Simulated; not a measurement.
# K6Tl6, r2SCAN: a self-consistent calculation at fixed positions

Program: an electronic-structure code (development build), plane waves with its own PAW datasets. The cell is a known structure type with other elements put in, at an estimated volume. It was generated, and needn't be a real material.

## Input

Lengths are in Å, energies in eV and positions fractional. Keys for the starting density, mixing and convergence are left out.

```yaml
crystal:
  lattice:
    - [4.320367, 0.0, 0.0]
    - [2.160183, -6.030372, 0.0]
    - [0.0, 0.0, -16.041798]
  atoms:
    - { symbol: K, position: [0.07187, 0.85626, 0.8904] }
    - { symbol: K, position: [0.92813, 0.14374, 0.3904] }
    - { symbol: K, position: [0.92813, 0.14374, 0.1096] }
    - { symbol: K, position: [0.07187, 0.85626, 0.6096] }
    - { symbol: K, position: [0.3912, 0.2176, 0.75] }
    - { symbol: K, position: [0.6088, 0.7824, 0.25] }
    - { symbol: Tl, position: [0.67745, 0.6451, 0.75] }
    - { symbol: Tl, position: [0.32255, 0.3549, 0.25] }
    - { symbol: Tl, position: [0.64055, 0.7189, 0.45059] }
    - { symbol: Tl, position: [0.35945, 0.2811, 0.95059] }
    - { symbol: Tl, position: [0.35945, 0.2811, 0.54941] }
    - { symbol: Tl, position: [0.64055, 0.7189, 0.04941] }
kpoints:
  mp_grid: { grid: [5, 3, 2], shift: [0.5, 0.0, 0.0] }
magnetization:
  spin_polarized: false
scf:
  occupations: { method: gaussian, width: 0.0161 }
  lower_state_search: "off"
hamiltonian:
  pseudopotentials: { kind: paw }
  xc: r2scan
basis:
  ecutwfc: 500
```

## Result

- Free energy: -78004.8860 eV per cell, -6500.4072 eV per atom (its zero depends on the PAW datasets)
- Energy extrapolated to zero smearing: -78004.8848 eV per cell
- Valence electrons: 132
- k-points at the start of the run: 16
- Spin: not polarised

Electrons near each atom are the smooth valence density's integral over a sphere (radii in Å: K 1.40, Tl 1.40). The spheres may overlap, only waves up to 11 Å⁻¹ are summed, and the values aren't ionic charges.

| Atom | Electrons |
|---|---|
| K 1 | 7.88 |
| K 2 | 7.88 |
| K 3 | 7.88 |
| K 4 | 7.88 |
| K 5 | 7.89 |
| K 6 | 7.89 |
| Tl 7 | 11.29 |
| Tl 8 | 11.29 |
| Tl 9 | 11.25 |
| Tl 10 | 11.25 |
| Tl 11 | 11.25 |
| Tl 12 | 11.25 |

Long-wave Fourier components of the smooth valence density, as the integral over the cell of the density times exp(-iG·r), in electrons:

| h k l | d, Å | Re | Im |
|---|---|---|---|
| 0 0 2 | 8.021 | 4.89 | 0.00 |
| 0 1 0 | 6.030 | -0.68 | 0.00 |
| 0 1 1 | 5.645 | -4.41 | 0.00 |
| 0 1 -1 | 5.645 | 4.41 | 0.00 |
| 0 1 2 | 4.820 | 6.47 | 0.00 |
| 0 1 -2 | 4.820 | 6.47 | 0.00 |
| 1 0 0 | 4.067 | -18.1 | 0.00 |
| 1 1 0 | 4.067 | -18.1 | 0.00 |
| 0 0 4 | 4.010 | 18.7 | 0.00 |
| 0 1 3 | 4.001 | 13.1 | 0.00 |
| 0 1 -3 | 4.001 | -13.1 | 0.00 |
| 1 0 1 | 3.942 | 7.04 | 0.00 |
| 1 0 -1 | 3.942 | -7.04 | 0.00 |
| 1 1 1 | 3.942 | -7.01 | 0.00 |

This state isn't known to be the ground state.
